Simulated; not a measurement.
# Co2O6KPr, PBE: a self-consistent calculation at fixed positions

Program: an electronic-structure code (development build), plane waves with its own PAW datasets. The cell is a known structure type with other elements put in, at an estimated volume. It was generated, and needn't be a real material.

## Input

Lengths are in Å, energies in eV and positions fractional. Keys for the starting density, mixing and convergence are left out.

```yaml
crystal:
  lattice:
    - [3.875197, 0.0, 0.0]
    - [0.0, 3.875197, 0.0]
    - [0.0, 0.0, 7.567153]
  atoms:
    - { symbol: Co, position: [0.5, 0.5, 0.25] }
    - { symbol: Co, position: [0.5, 0.5, 0.75] }
    - { symbol: O, position: [0.5, 0.0, 0.2217] }
    - { symbol: O, position: [0.0, 0.5, 0.2217] }
    - { symbol: O, position: [0.5, 0.0, 0.7783] }
    - { symbol: O, position: [0.0, 0.5, 0.7783] }
    - { symbol: K, position: [0.0, 0.0, 0.0] }
    - { symbol: Pr, position: [0.0, 0.0, 0.5] }
    - { symbol: O, position: [0.5, 0.5, 0.0] }
    - { symbol: O, position: [0.5, 0.5, 0.5] }
kpoints:
  mp_grid: { grid: [5, 5, 3], shift: [0.0, 0.0, 0.5] }
magnetization:
  spin_polarized: false
scf:
  occupations: { method: fermi_dirac }
  lower_state_search: "off"
hamiltonian:
  pseudopotentials: { kind: paw }
  xc: pbe
basis:
  ecutwfc: 420
```

## Result

- Free energy: -22126.5994 eV per cell, -2212.6599 eV per atom (its zero depends on the PAW datasets)
- Energy extrapolated to zero smearing: -22126.2205 eV per cell
- Valence electrons: 92
- k-points at the start of the run: 12
- Spin: not polarised

Electrons near each atom are the smooth valence density's integral over a sphere (radii in Å: Co 1.39, O 0.95, K 1.40, Pr 1.40). The spheres may overlap, only waves up to 11 Å⁻¹ are summed, and the values aren't ionic charges.

| Atom | Electrons |
|---|---|
| Co 1 | 17.60 |
| Co 2 | 17.60 |
| O 3 | 5.57 |
| O 4 | 5.57 |
| O 5 | 5.57 |
| O 6 | 5.57 |
| K 7 | 8.01 |
| Pr 8 | 10.16 |
| O 9 | 5.54 |
| O 10 | 5.67 |

Long-wave Fourier components of the smooth valence density, as its integral over the cell times exp(-iG·r), in electrons:

| h k l | d, Å | Re | Im |
|---|---|---|---|
| 0 0 1 | 7.567 | 1.25 | 0.00 |
| 0 1 0 | 3.875 | -23.9 | 0.00 |
| 1 0 0 | 3.875 | -23.9 | 0.00 |
| 0 0 2 | 3.784 | -22.8 | 0.00 |
| 0 1 1 | 3.449 | -0.79 | 0.00 |
| 0 1 -1 | 3.449 | -0.79 | 0.00 |
| 1 0 1 | 3.449 | -0.79 | 0.00 |
| 1 0 -1 | 3.449 | -0.79 | 0.00 |
| 1 1 0 | 2.740 | 24.7 | 0.00 |
| 1 -1 0 | 2.740 | 24.7 | 0.00 |
| 0 1 2 | 2.707 | 24.5 | 0.00 |
| 0 1 -2 | 2.707 | 24.5 | 0.00 |
| 1 0 2 | 2.707 | 24.5 | 0.00 |
| 1 0 -2 | 2.707 | 24.5 | 0.00 |

This state isn't known to be the ground state.
